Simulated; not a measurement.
# Br2Na2Cs2, revPBE with spin-orbit coupling: a self-consistent calculation at fixed positions

Program: an electronic-structure code (development build), plane waves with its own PAW datasets. The cell is a known structure type with other elements put in, at an estimated volume. It was generated, and needn't be a real material.

## Input

Lengths are in Å, energies in eV and positions fractional. Keys for the starting density, mixing and convergence are left out.

```yaml
crystal:
  lattice:
    - [5.067777, 0.0, 0.0]
    - [0.0, 5.067777, 0.0]
    - [0.0, 0.0, 8.258132]
  atoms:
    - { symbol: Br, position: [0.25, 0.25, 0.21] }
    - { symbol: Br, position: [0.75, 0.75, 0.79] }
    - { symbol: Na, position: [0.75, 0.25, 0.0] }
    - { symbol: Na, position: [0.25, 0.75, 0.0] }
    - { symbol: Cs, position: [0.25, 0.25, 0.65] }
    - { symbol: Cs, position: [0.75, 0.75, 0.35] }
kpoints:
  mp_grid: { grid: [4, 4, 2], shift: [0.0, 0.0, 0.5] }
magnetization:
  noncollinear: true
  spin_orbit: true
scf:
  occupations: { method: methfessel_paxton, width: 0.101 }
hamiltonian:
  pseudopotentials: { kind: paw_fr }
  xc: revpbe
basis:
  ecutwfc: 420
```

## Result

- Free energy: -19920.7899 eV per cell, -3320.1317 eV per atom (its zero depends on the PAW datasets)
- Energy extrapolated to zero smearing: -19920.7899 eV per cell
- Valence electrons: 50
- k-points at the start of the run: 6
- Spin: spinor wavefunctions, with every site's spin moment under 0.01 μB

Electrons near each atom are the smooth valence density's integral over a sphere (radii in Å: Br 1.40, Na 1.40, Cs 1.40). The spheres may overlap, only waves up to 11 Å⁻¹ are summed, and the values aren't ionic charges.

| Atom | Electrons |
|---|---|
| Br 1 | 6.09 |
| Br 2 | 6.09 |
| Na 3 | 8.27 |
| Na 4 | 8.27 |
| Cs 5 | 6.71 |
| Cs 6 | 6.71 |

Long-wave Fourier components of the smooth valence density, as its integral over the cell times exp(-iG·r), in electrons:

| h k l | d, Å | Re | Im |
|---|---|---|---|
| 0 0 1 | 8.258 | 11.2 | 0.00 |
| 0 1 1 | 4.319 | -0.84 | 0.00 |
| 0 1 -1 | 4.319 | 0.84 | 0.00 |
| 1 0 1 | 4.319 | -0.84 | 0.00 |
| 1 0 -1 | 4.319 | 0.84 | 0.00 |
| 0 0 2 | 4.129 | 3.98 | 0.00 |
| 1 1 0 | 3.583 | -1.53 | 0.00 |
| 1 -1 0 | 3.583 | 1.53 | 0.00 |
| 1 1 1 | 3.287 | 16.2 | 0.00 |
| 1 1 -1 | 3.287 | 16.2 | 0.00 |
| 1 -1 1 | 3.287 | -16.2 | 0.00 |
| 1 -1 -1 | 3.287 | -16.2 | 0.00 |
| 0 1 2 | 3.201 | -9.54 | 0.00 |
| 0 1 -2 | 3.201 | 9.54 | 0.00 |

A later search on this cell and these settings reached a state 5.7 meV per atom lower, so the state above isn't the ground state.
